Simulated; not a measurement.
# GaRhIn5, PBE: a self-consistent calculation at fixed positions

Program: an electronic-structure code (development build), plane waves with its own PAW datasets. The cell is a known structure type with other elements put in, then strained and with its atoms displaced. It was generated, and needn't be a real material.

## Input

Lengths are in Å, energies in eV and positions fractional. Keys for the starting density, mixing and convergence are left out.

```yaml
crystal:
  lattice:
    - [4.466577, 0.001088, 0.000271]
    - [0.001088, 4.470223, 0.009536]
    - [0.000438, 0.015418, 7.213741]
  atoms:
    - { symbol: Ga, position: [0.996809, 0.974482, 0.995933] }
    - { symbol: Rh, position: [0.006357, 0.026779, 0.508365] }
    - { symbol: In, position: [0.47783, 0.509093, 0.987137] }
    - { symbol: In, position: [0.990632, 0.510643, 0.289751] }
    - { symbol: In, position: [0.488705, 0.010809, 0.30852] }
    - { symbol: In, position: [0.016207, 0.533872, 0.705201] }
    - { symbol: In, position: [0.525162, 0.021191, 0.703462] }
kpoints:
  mp_grid: { grid: [4, 4, 3], shift: [0.0, 0.0, 0.5] }
magnetization:
  spin_polarized: false
scf:
  occupations: { method: fermi_dirac }
  lower_state_search: "off"
hamiltonian:
  pseudopotentials: { kind: paw }
  xc: pbe
basis:
  ecutwfc: 420
```

## Result

- Free energy: -38174.8106 eV per cell, -5453.5444 eV per atom (its zero depends on the PAW datasets)
- Energy extrapolated to zero smearing: -38174.7476 eV per cell
- Valence electrons: 95
- k-points at the start of the run: 26
- Spin: not polarised

Electrons near each atom are the smooth valence density's integral over a sphere (radii in Å: Ga 1.40, Rh 1.40, In 1.40). The spheres may overlap, only waves up to 11 Å⁻¹ are summed, and the values aren't ionic charges.

| Atom | Electrons |
|---|---|
| Ga 1 | 11.89 |
| Rh 2 | 16.55 |
| In 3 | 11.53 |
| In 4 | 11.55 |
| In 5 | 11.59 |
| In 6 | 11.62 |
| In 7 | 11.63 |

Long-wave Fourier components of the smooth valence density, as its integral over the cell times exp(-iG·r), in electrons:

| h k l | d, Å | Re | Im |
|---|---|---|---|
| 0 0 1 | 7.214 | -5.62 | 2.25 |
| 0 1 0 | 4.470 | 14.5 | 0.73 |
| 1 0 0 | 4.467 | 14.9 | -1.28 |
| 0 1 1 | 3.807 | -13.3 | 4.75 |
| 1 0 1 | 3.798 | -10.8 | -0.63 |
| 1 0 -1 | 3.797 | -9.92 | -0.56 |
| 0 1 -1 | 3.792 | -12.0 | 3.54 |
| 0 0 2 | 3.607 | 2.09 | 1.17 |
| 1 1 0 | 3.160 | -2.82 | 4.75 |
| 1 -1 0 | 3.159 | -3.27 | -1.08 |
| 1 1 1 | 2.898 | 10.1 | 4.97 |
| 1 -1 -1 | 2.897 | 15.5 | -1.53 |
| 1 1 -1 | 2.892 | 18.3 | 1.24 |
| 1 -1 1 | 2.890 | 12.7 | 0.76 |

This state isn't known to be the ground state.
